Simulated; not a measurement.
# Cl8Pa2, PBE: a self-consistent calculation at fixed positions

Program: an electronic-structure code (development build), plane waves with its own PAW datasets. The cell is strained, with displaced atoms. It was generated, and needn't be a real material.

## Input

Lengths are in Å, energies in eV and positions fractional. Keys for the starting density, mixing and convergence are left out.

```yaml
crystal:
  lattice:
    - [-3.977641, 4.019989, 3.559053]
    - [4.058612, -4.032905, 3.664185]
    - [4.229673, 4.284936, -3.573516]
  atoms:
    - { symbol: Cl, position: [0.342649, 0.798908, 0.562136] }
    - { symbol: Cl, position: [0.793195, 0.724779, 0.446838] }
    - { symbol: Cl, position: [0.755794, 0.802386, 0.949811] }
    - { symbol: Cl, position: [0.78068, 0.347494, 0.059466] }
    - { symbol: Cl, position: [0.612033, 0.184011, 0.434639] }
    - { symbol: Cl, position: [0.189771, 0.630028, 0.949008] }
    - { symbol: Cl, position: [0.233258, 0.180436, 0.032117] }
    - { symbol: Cl, position: [0.22056, 0.286056, 0.563835] }
    - { symbol: Pa, position: [0.101439, 0.860843, 0.234001] }
    - { symbol: Pa, position: [0.845601, 0.089263, 0.726406] }
kpoints:
  mp_grid: { grid: [4, 3, 3], shift: [0.0, 0.0, 0.0] }
magnetization:
  spin_polarized: false
scf:
  occupations: { method: fermi_dirac }
  lower_state_search: "off"
hamiltonian:
  pseudopotentials: { kind: paw }
  xc: pbe
basis:
  ecutwfc: 420
```

## Result

- Free energy: -35949.1254 eV per cell, -3594.9125 eV per atom (its zero depends on the PAW datasets)
- Energy extrapolated to zero smearing: -35948.8483 eV per cell
- Valence electrons: 82
- k-points at the start of the run: 19
- Spin: not polarised

Electrons near each atom are the smooth valence density's integral over a sphere (radii in Å: Cl 1.28, Pa 1.40). The spheres may overlap, only waves up to 11 Å⁻¹ are summed, and the values aren't ionic charges.

| Atom | Electrons |
|---|---|
| Cl 1 | 6.29 |
| Cl 2 | 6.32 |
| Cl 3 | 6.39 |
| Cl 4 | 6.25 |
| Cl 5 | 6.29 |
| Cl 6 | 6.30 |
| Cl 7 | 6.30 |
| Cl 8 | 6.23 |
| Pa 9 | 9.78 |
| Pa 10 | 9.73 |

Long-wave Fourier components of the smooth valence density, as its integral over the cell times exp(-iG·r), in electrons:

| h k l | d, Å | Re | Im |
|---|---|---|---|
| 0 0 1 | 6.044 | 0.16 | 0.55 |
| 1 -1 0 | 5.688 | 1.00 | -1.51 |
| 0 1 0 | 5.502 | 12.5 | 2.06 |
| 0 1 -1 | 5.459 | -10.7 | -0.77 |
| 1 0 0 | 5.434 | 11.5 | 1.13 |
| 1 0 -1 | 5.382 | 12.8 | 0.95 |
| 1 -1 1 | 4.147 | -18.5 | -0.51 |
| 1 -1 -1 | 4.138 | 19.5 | -2.27 |
| 1 1 -1 | 3.611 | 2.60 | -0.31 |
| 0 1 1 | 3.386 | -0.34 | 1.26 |
| 1 0 1 | 3.372 | 3.76 | -1.20 |
| 0 1 -2 | 3.355 | -0.98 | 0.41 |
| 1 0 -2 | 3.335 | 0.40 | 0.10 |
| 1 -2 0 | 3.261 | 0.80 | 0.19 |

This state isn't known to be the ground state.
